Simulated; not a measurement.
# Ru2F4, a composed functional: a self-consistent calculation at fixed positions

Program: an electronic-structure code (development build), plane waves with its own PAW datasets. The cell is a known structure type with other elements put in, at an estimated volume. It was generated, and needn't be a real material.

## Input

Lengths are in Å, energies in eV and positions fractional. Keys for the starting density, mixing and convergence are left out.

```yaml
crystal:
  lattice:
    - [3.292068, 0.0, 0.0]
    - [0.0, 4.54562, 0.0]
    - [0.535794, 0.0, 4.567329]
  atoms:
    - { symbol: Ru, position: [0.0, 0.0, 0.0], spin: 2.0 }
    - { symbol: Ru, position: [0.5, 0.5, 0.5], spin: -2.0 }
    - { symbol: F, position: [0.9607, 0.2968, 0.2951] }
    - { symbol: F, position: [0.5393, 0.7968, 0.2049] }
    - { symbol: F, position: [0.0393, 0.7032, 0.7049] }
    - { symbol: F, position: [0.4607, 0.2032, 0.7951] }
kpoints:
  mp_grid: { grid: [6, 4, 4], shift: [0, 0, 0] }
magnetization:
  spin_polarized: true
scf:
  occupations: { method: fermi_dirac }
hamiltonian:
  pseudopotentials: { kind: paw }
  xc: { exchange: pbe, correlation: pbe, exx: { coeff: 0.26 } }
basis:
  ecutwfc: 420
```

## Result

- Free energy: -14987.7463 eV per cell, -2497.9577 eV per atom (its zero depends on the PAW datasets)
- Energy extrapolated to zero smearing: -14987.7463 eV per cell
- Valence electrons: 60
- k-points at the start of the run: 52
- Spin: collinear, with every site's spin moment under 0.01 μB

Electrons near each atom are the smooth valence density's integral over a sphere (radii in Å: Ru 1.40, F 0.96). The spheres may overlap, only waves up to 11 Å⁻¹ are summed, and the values aren't ionic charges.

| Atom | Electrons |
|---|---|
| Ru 1 | 15.70 |
| Ru 2 | 15.70 |
| F 3 | 6.88 |
| F 4 | 6.88 |
| F 5 | 6.88 |
| F 6 | 6.88 |

Long-wave Fourier components of the smooth valence density, as its integral over the cell times exp(-iG·r), in electrons:

| h k l | d, Å | Re | Im |
|---|---|---|---|
| 0 1 1 | 3.222 | 22.2 | 0.00 |
| 0 1 -1 | 3.222 | 22.2 | 0.00 |
| 1 0 1 | 2.819 | 17.5 | 0.00 |
| 1 1 0 | 2.654 | 11.5 | 0.00 |
| 1 -1 0 | 2.654 | 11.5 | 0.00 |
| 1 0 -1 | 2.523 | 6.34 | 0.00 |
| 1 1 1 | 2.396 | -18.0 | 0.00 |
| 1 -1 1 | 2.396 | 18.0 | 0.00 |
| 0 0 2 | 2.284 | -0.90 | 0.00 |
| 0 2 0 | 2.273 | -0.73 | 0.00 |
| 1 1 -1 | 2.206 | 14.4 | 0.00 |
| 1 -1 -1 | 2.206 | -14.4 | 0.00 |
| 0 1 2 | 2.041 | 8.35 | 0.00 |
| 0 1 -2 | 2.041 | -8.35 | 0.00 |

This state isn't known to be the ground state.
